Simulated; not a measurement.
# S8Y4K2In2, r2SCAN: a self-consistent calculation at fixed positions

Program: an electronic-structure code (development build), plane waves with its own PAW datasets. The cell is a known structure type with other elements put in, at an estimated volume. It was generated, and needn't be a real material.

## Input

Lengths are in Å, energies in eV and positions fractional. Keys for the starting density, mixing and convergence are left out.

```yaml
crystal:
  lattice:
    - [3.979466, 0.0, 0.0]
    - [1.989733, -6.726532, 0.0]
    - [0.0, 0.0, -13.77868]
  atoms:
    - { symbol: S, position: [0.26425, 0.4715, 0.38935] }
    - { symbol: S, position: [0.73575, 0.5285, 0.88935] }
    - { symbol: S, position: [0.73575, 0.5285, 0.61065] }
    - { symbol: S, position: [0.26425, 0.4715, 0.11065] }
    - { symbol: "Y", position: [0.36578, 0.26844, 0.93685] }
    - { symbol: "Y", position: [0.63422, 0.73156, 0.43685] }
    - { symbol: "Y", position: [0.63422, 0.73156, 0.06315] }
    - { symbol: "Y", position: [0.36578, 0.26844, 0.56315] }
    - { symbol: S, position: [0.0, 0.0, 0.0] }
    - { symbol: S, position: [0.0, 0.0, 0.5] }
    - { symbol: K, position: [0.11015, 0.7797, 0.75] }
    - { symbol: K, position: [0.88985, 0.2203, 0.25] }
    - { symbol: S, position: [0.43252, 0.13496, 0.75] }
    - { symbol: S, position: [0.56748, 0.86504, 0.25] }
    - { symbol: In, position: [0.83744, 0.32512, 0.75] }
    - { symbol: In, position: [0.16256, 0.67488, 0.25] }
kpoints:
  mp_grid: { grid: [5, 3, 2], shift: [0.0, 0.0, 0.0] }
magnetization:
  spin_polarized: false
scf:
  occupations: { method: fermi_dirac }
  lower_state_search: "off"
hamiltonian:
  pseudopotentials: { kind: paw }
  xc: r2scan
basis:
  ecutwfc: 500
```

## Result

- Free energy: -37017.0256 eV per cell, -2313.5641 eV per atom (its zero depends on the PAW datasets)
- Energy extrapolated to zero smearing: -37016.9054 eV per cell
- Valence electrons: 136
- k-points at the start of the run: 16
- Spin: not polarised

Electrons near each atom are the smooth valence density's integral over a sphere (radii in Å: S 1.32, Y 1.40, K 1.40, In 1.40). The spheres may overlap, only waves up to 11 Å⁻¹ are summed, and the values aren't ionic charges.

| Atom | Electrons |
|---|---|
| S 1 | 5.55 |
| S 2 | 5.55 |
| S 3 | 5.55 |
| S 4 | 5.55 |
| Y 5 | 8.90 |
| Y 6 | 8.90 |
| Y 7 | 8.90 |
| Y 8 | 8.90 |
| S 9 | 5.37 |
| S 10 | 5.37 |
| K 11 | 7.86 |
| K 12 | 7.86 |
| S 13 | 5.61 |
| S 14 | 5.61 |
| In 15 | 11.92 |
| In 16 | 11.92 |

Long-wave Fourier components of the smooth valence density, as its integral over the cell times exp(-iG·r), in electrons:

| h k l | d, Å | Re | Im |
|---|---|---|---|
| 0 0 2 | 6.889 | -8.63 | 0.00 |
| 0 1 0 | 6.726 | -14.7 | 0.00 |
| 0 1 1 | 6.045 | 23.5 | 0.00 |
| 0 1 -1 | 6.045 | -23.5 | 0.00 |
| 0 1 2 | 4.813 | 4.16 | 0.00 |
| 0 1 -2 | 4.813 | 4.16 | 0.00 |
| 1 0 0 | 3.816 | 0.74 | 0.00 |
| 1 1 0 | 3.816 | 0.74 | 0.00 |
| 0 1 3 | 3.793 | 12.4 | 0.00 |
| 0 1 -3 | 3.793 | -12.4 | 0.00 |
| 1 0 1 | 3.678 | -6.25 | 0.00 |
| 1 0 -1 | 3.678 | 6.25 | 0.00 |
| 1 1 1 | 3.678 | 6.25 | 0.00 |
| 1 1 -1 | 3.678 | -6.25 | 0.00 |

This state isn't known to be the ground state.
